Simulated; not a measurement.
# Li6Eu2Tl4, r2SCAN: a self-consistent calculation at fixed positions

Program: an electronic-structure code (development build), plane waves with its own PAW datasets. The cell is disordered. It was generated, and needn't be a real material.

## Input

Lengths are in Å, energies in eV and positions fractional. Keys for the starting density, mixing and convergence are left out.

```yaml
crystal:
  lattice:
    - [6.370976, -1.048681, 1.100729]
    - [-0.610678, 8.135197, -0.436811]
    - [-1.082876, -0.648528, 5.788259]
  atoms:
    - { symbol: Li, position: [0.628316, 0.947511, 0.431949] }
    - { symbol: Li, position: [0.681597, 0.670917, 0.867281] }
    - { symbol: Li, position: [0.964458, 0.38808, 0.944601] }
    - { symbol: Li, position: [0.717118, 0.641102, 0.410102] }
    - { symbol: Li, position: [0.001421, 0.106842, 0.143196] }
    - { symbol: Li, position: [0.798226, 0.287652, 0.516005] }
    - { symbol: Eu, position: [0.159512, 0.775136, 0.998144] }
    - { symbol: Eu, position: [0.549448, 0.148628, 0.039673] }
    - { symbol: Tl, position: [0.162489, 0.044546, 0.636061] }
    - { symbol: Tl, position: [0.3753, 0.481161, 0.114905] }
    - { symbol: Tl, position: [0.415378, 0.387576, 0.592706] }
    - { symbol: Tl, position: [0.114039, 0.584459, 0.473413] }
kpoints:
  mp_grid: { grid: [3, 3, 3], shift: [0.0, 0.0, 0.0] }
magnetization:
  spin_polarized: false
scf:
  occupations: { method: fermi_dirac, width: 0.0232 }
  lower_state_search: standard
hamiltonian:
  pseudopotentials: { kind: paw }
  xc: r2scan
basis:
  ecutwfc: 500
```

## Result

- Free energy: -64609.7441 eV per cell, -5384.1453 eV per atom (its zero depends on the PAW datasets)
- Energy extrapolated to zero smearing: -64609.7257 eV per cell
- Valence electrons: 104
- k-points at the start of the run: 14
- Spin: not polarised

Electrons near each atom are the smooth valence density's integral over a sphere (radii in Å: Li 1.40, Eu 1.40, Tl 1.40). The spheres may overlap, only waves up to 11 Å⁻¹ are summed, and the values aren't ionic charges.

| Atom | Electrons |
|---|---|
| Li 1 | 2.44 |
| Li 2 | 2.55 |
| Li 3 | 2.58 |
| Li 4 | 2.59 |
| Li 5 | 2.53 |
| Li 6 | 2.60 |
| Eu 7 | 14.73 |
| Eu 8 | 14.72 |
| Tl 9 | 11.29 |
| Tl 10 | 11.45 |
| Tl 11 | 11.37 |
| Tl 12 | 11.38 |

Long-wave Fourier components of the smooth valence density, as its integral over the cell times exp(-iG·r), in electrons:

| h k l | d, Å | Re | Im |
|---|---|---|---|
| 0 1 0 | 7.838 | -8.90 | -4.21 |
| 1 0 0 | 6.353 | -6.74 | -28.4 |
| 0 0 1 | 5.856 | 7.85 | 0.44 |
| 1 -1 0 | 5.654 | -4.50 | -14.2 |
| 0 1 -1 | 5.073 | 6.99 | -3.04 |
| 1 1 0 | 4.436 | 13.7 | 26.3 |
| 0 1 1 | 4.384 | 10.9 | 8.86 |
| 1 0 -1 | 4.378 | -13.8 | -4.81 |
| 1 -1 1 | 4.240 | -5.09 | 1.67 |
| 1 0 1 | 4.237 | -5.00 | 4.66 |
| 0 2 0 | 3.919 | 6.36 | -10.8 |
| 1 -1 -1 | 3.915 | -22.3 | -13.6 |
| 1 -2 0 | 3.770 | -7.45 | -5.24 |
| 1 1 -1 | 3.736 | -0.88 | 8.43 |

This state isn't known to be the ground state.
